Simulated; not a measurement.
# K2OsBr6, PBE: a self-consistent calculation at fixed positions

Program: an electronic-structure code (development build), plane waves with its own PAW datasets. The cell is strained, with displaced atoms. It was generated, and needn't be a real material.

## Input

Lengths are in Å, energies in eV and positions fractional. Keys for the starting density, mixing and convergence are left out.

```yaml
crystal:
  lattice:
    - [-0.108884, 5.168853, 5.083643]
    - [5.038438, -0.018298, 4.993056]
    - [5.00653, 5.046358, 0.013611]
  atoms:
    - { symbol: K, position: [0.246421, 0.249322, 0.249868] }
    - { symbol: K, position: [0.749844, 0.749579, 0.751155] }
    - { symbol: Os, position: [0.994591, 0.993033, 0.009763] }
    - { symbol: Br, position: [0.749849, 0.239153, 0.249003] }
    - { symbol: Br, position: [0.244003, 0.753619, 0.243418] }
    - { symbol: Br, position: [0.233234, 0.750545, 0.767009] }
    - { symbol: Br, position: [0.754966, 0.24255, 0.757243] }
    - { symbol: Br, position: [0.248653, 0.250109, 0.74767] }
    - { symbol: Br, position: [0.758266, 0.757731, 0.23914] }
kpoints:
  mp_grid: { grid: [3, 3, 3], shift: [0.5, 0.5, 0.5] }
magnetization:
  spin_polarized: false
scf:
  occupations: { method: fermi_dirac }
  lower_state_search: "off"
hamiltonian:
  pseudopotentials: { kind: paw }
  xc: pbe
basis:
  ecutwfc: 420
```

## Result

- Free energy: -31166.8679 eV per cell, -3462.9853 eV per atom (its zero depends on the PAW datasets)
- Energy extrapolated to zero smearing: -31166.7382 eV per cell
- Valence electrons: 76
- k-points at the start of the run: 14
- Spin: not polarised

Electrons near each atom are the smooth valence density's integral over a sphere (radii in Å: K 1.40, Os 1.40, Br 1.40). The spheres may overlap, only waves up to 11 Å⁻¹ are summed, and the values aren't ionic charges.

| Atom | Electrons |
|---|---|
| K 1 | 7.79 |
| K 2 | 7.79 |
| Os 3 | 14.82 |
| Br 4 | 6.13 |
| Br 5 | 6.13 |
| Br 6 | 6.14 |
| Br 7 | 6.11 |
| Br 8 | 6.09 |
| Br 9 | 6.19 |

Long-wave Fourier components of the smooth valence density, as its integral over the cell times exp(-iG·r), in electrons:

| h k l | d, Å | Re | Im |
|---|---|---|---|
| 1 0 0 | 5.983 | 15.1 | 0.46 |
| 0 1 0 | 5.842 | 14.5 | 0.55 |
| 1 1 1 | 5.816 | 14.5 | 0.22 |
| 0 0 1 | 5.795 | 14.9 | -0.79 |
| 1 0 1 | 5.114 | 9.17 | -0.26 |
| 0 1 1 | 5.075 | 9.15 | 0.23 |
| 1 1 0 | 5.030 | 9.01 | 2.29 |
| 1 -1 0 | 3.653 | 14.5 | -0.08 |
| 2 1 1 | 3.623 | 14.4 | 1.56 |
| 1 0 -1 | 3.599 | 14.5 | 0.93 |
| 1 1 2 | 3.554 | 14.4 | -0.08 |
| 0 1 -1 | 3.551 | 14.3 | 2.18 |
| 1 2 1 | 3.546 | 14.3 | 0.71 |
| 2 0 1 | 3.123 | 8.94 | 0.07 |

This state isn't known to be the ground state.
